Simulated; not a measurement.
# Ti3Si, LDA: a self-consistent calculation at fixed positions

Program: an electronic-structure code (development build), plane waves with its own PAW datasets. The cell is a known structure type with other elements put in, at an estimated volume. It was generated, and needn't be a real material.

## Input

Lengths are in Å, energies in eV and positions fractional. Keys for the starting density, mixing and convergence are left out.

```yaml
crystal:
  lattice:
    - [0.0, 3.02839676, 3.02839676]
    - [3.02839676, 0.0, 3.02839676]
    - [3.02839676, 3.02839676, 0.0]
  atoms:
    - { symbol: Ti, position: [0.5, 0.5, 0.5], spin: 1, spin_axis: [-0.52732, -0.43782, -0.72818] }
    - { symbol: Ti, position: [0.25, 0.25, 0.25], spin: 1, spin_axis: [0.76891, -0.29793, -0.56569] }
    - { symbol: Ti, position: [0.75, 0.75, 0.75], spin: 1, spin_axis: [-0.39851, 0.89743, -0.18922] }
    - { symbol: Si, position: [0.0, 0.0, 0.0] }
kpoints:
  mp_grid: { grid: [5, 5, 5], shift: [0.0, 0.0, 0.0] }
magnetization:
  noncollinear: true
  spin_orbit: false
scf:
  occupations: { method: fermi_dirac }
hamiltonian:
  pseudopotentials: { kind: paw }
  xc: lda
basis:
  ecutwfc: 420
```

## Result

- Free energy: -7961.1484 eV per cell, -1990.2871 eV per atom (its zero depends on the PAW datasets)
- Energy extrapolated to zero smearing: -7961.0592 eV per cell
- Valence electrons: 40
- k-points at the start of the run: 14
- Spin: spinor wavefunctions, with every site's spin moment under 0.01 μB

Electrons near each atom are the smooth valence density's integral over a sphere (radii in Å: Ti 1.40, Si 1.40). The spheres may overlap, only waves up to 11 Å⁻¹ are summed, and the values aren't ionic charges.

| Atom | Electrons |
|---|---|
| Ti 1 | 11.40 |
| Ti 2 | 11.35 |
| Ti 3 | 11.35 |
| Si 4 | 3.71 |

Long-wave Fourier components of the smooth valence density, as its integral over the cell times exp(-iG·r), in electrons:

| h k l | d, Å | Re | Im |
|---|---|---|---|
| 0 0 1 | 3.497 | -6.65 | 0.00 |
| 0 1 0 | 3.497 | -6.65 | 0.00 |
| 1 0 0 | 3.497 | -6.65 | 0.00 |
| 1 1 1 | 3.497 | -6.65 | 0.00 |
| 0 1 1 | 3.028 | -6.25 | 0.00 |
| 1 0 1 | 3.028 | -6.25 | 0.00 |
| 1 1 0 | 3.028 | -6.25 | 0.00 |
| 0 1 -1 | 2.141 | 15.9 | 0.00 |
| 1 0 -1 | 2.141 | 15.9 | 0.00 |
| 1 1 2 | 2.141 | 15.9 | 0.00 |
| 1 2 1 | 2.141 | 15.9 | 0.00 |
| 1 -1 0 | 2.141 | 15.9 | 0.00 |
| 2 1 1 | 2.141 | 15.9 | 0.00 |
| 0 1 2 | 1.826 | -4.37 | 0.00 |

This state isn't known to be the ground state.
